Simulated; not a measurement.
# Ir8Tl4, r2SCAN: a self-consistent calculation at fixed positions

Program: an electronic-structure code (development build), plane waves with its own PAW datasets. The cell is a slab in vacuum. It was generated, and needn't be a real material.

## Input

Lengths are in Å, energies in eV and positions fractional. Keys for the starting density, mixing and convergence are left out.

```yaml
crystal:
  lattice:
    - [5.394841, 0.0, 0.0]
    - [-0.00054, -5.396275, 0.0]
    - [0.0, 0.0, 23.58765982]
  atoms:
    - { symbol: Ir, position: [0.881345, 0.337005, 0.43380792] }
    - { symbol: Ir, position: [0.406931, 0.838983, 0.59267347] }
    - { symbol: Ir, position: [0.669501, 0.5819, 0.36035792] }
    - { symbol: Ir, position: [0.196115, 0.054893, 0.50713] }
    - { symbol: Ir, position: [0.431281, 0.340769, 0.4316775] }
    - { symbol: Ir, position: [0.929347, 0.772928, 0.61000686] }
    - { symbol: Ir, position: [0.63122, 0.049798, 0.3632502] }
    - { symbol: Ir, position: [0.20722, 0.576142, 0.5065309] }
    - { symbol: Tl, position: [0.17087, 0.788568, 0.39020593] }
    - { symbol: Tl, position: [0.658555, 0.277563, 0.55767041] }
    - { symbol: Tl, position: [0.675368, 0.829727, 0.47754037] }
    - { symbol: Tl, position: [0.252984, 0.297899, 0.63964208] }
kpoints:
  mp_grid: { grid: [4, 4, 1], shift: [0.5, 0.5, 0.0] }
magnetization:
  spin_polarized: false
scf:
  occupations: { method: fermi_dirac }
  lower_state_search: "off"
hamiltonian:
  pseudopotentials: { kind: paw }
  xc: r2scan
efield:
  axis: 3
  dipole_correction: true
basis:
  ecutwfc: 500
```

## Result

- Free energy: -141411.2496 eV per cell, -11784.2708 eV per atom (its zero depends on the PAW datasets)
- Energy extrapolated to zero smearing: -141411.0027 eV per cell
- Valence electrons: 188
- k-points at the start of the run: 8
- Spin: not polarised

Electrons near each atom are the smooth valence density's integral over a sphere (radii in Å: Ir 1.40, Tl 1.40). The spheres may overlap, only waves up to 11 Å⁻¹ are summed, and the values aren't ionic charges.

| Atom | Electrons |
|---|---|
| Ir 1 | 16.08 |
| Ir 2 | 15.88 |
| Ir 3 | 16.02 |
| Ir 4 | 15.95 |
| Ir 5 | 16.26 |
| Ir 6 | 15.60 |
| Ir 7 | 15.92 |
| Ir 8 | 15.99 |
| Tl 9 | 11.26 |
| Tl 10 | 11.28 |
| Tl 11 | 11.30 |
| Tl 12 | 11.23 |

Long-wave Fourier components of the smooth valence density, as its integral over the cell times exp(-iG·r), in electrons:

| h k l | d, Å | Re | Im |
|---|---|---|---|
| 0 0 1 | 23.588 | -156 | -13.6 |
| 0 0 2 | 11.794 | 79.7 | 18.0 |
| 0 0 3 | 7.863 | -3.50 | -11.7 |
| 0 0 4 | 5.897 | -35.7 | 1.47 |
| 0 1 0 | 5.396 | -0.93 | 5.40 |
| 1 0 0 | 5.395 | -15.0 | -3.87 |
| 0 1 1 | 5.260 | -3.77 | 2.52 |
| 0 1 -1 | 5.260 | 5.64 | -8.83 |
| 1 0 1 | 5.259 | 31.1 | 18.2 |
| 1 0 -1 | 5.259 | -10.2 | -3.99 |
| 0 1 2 | 4.907 | 10.4 | -13.3 |
| 0 1 -2 | 4.907 | -12.5 | 8.25 |
| 1 0 2 | 4.906 | -26.1 | -27.1 |
| 1 0 -2 | 4.906 | 25.6 | -1.20 |

This state isn't known to be the ground state.
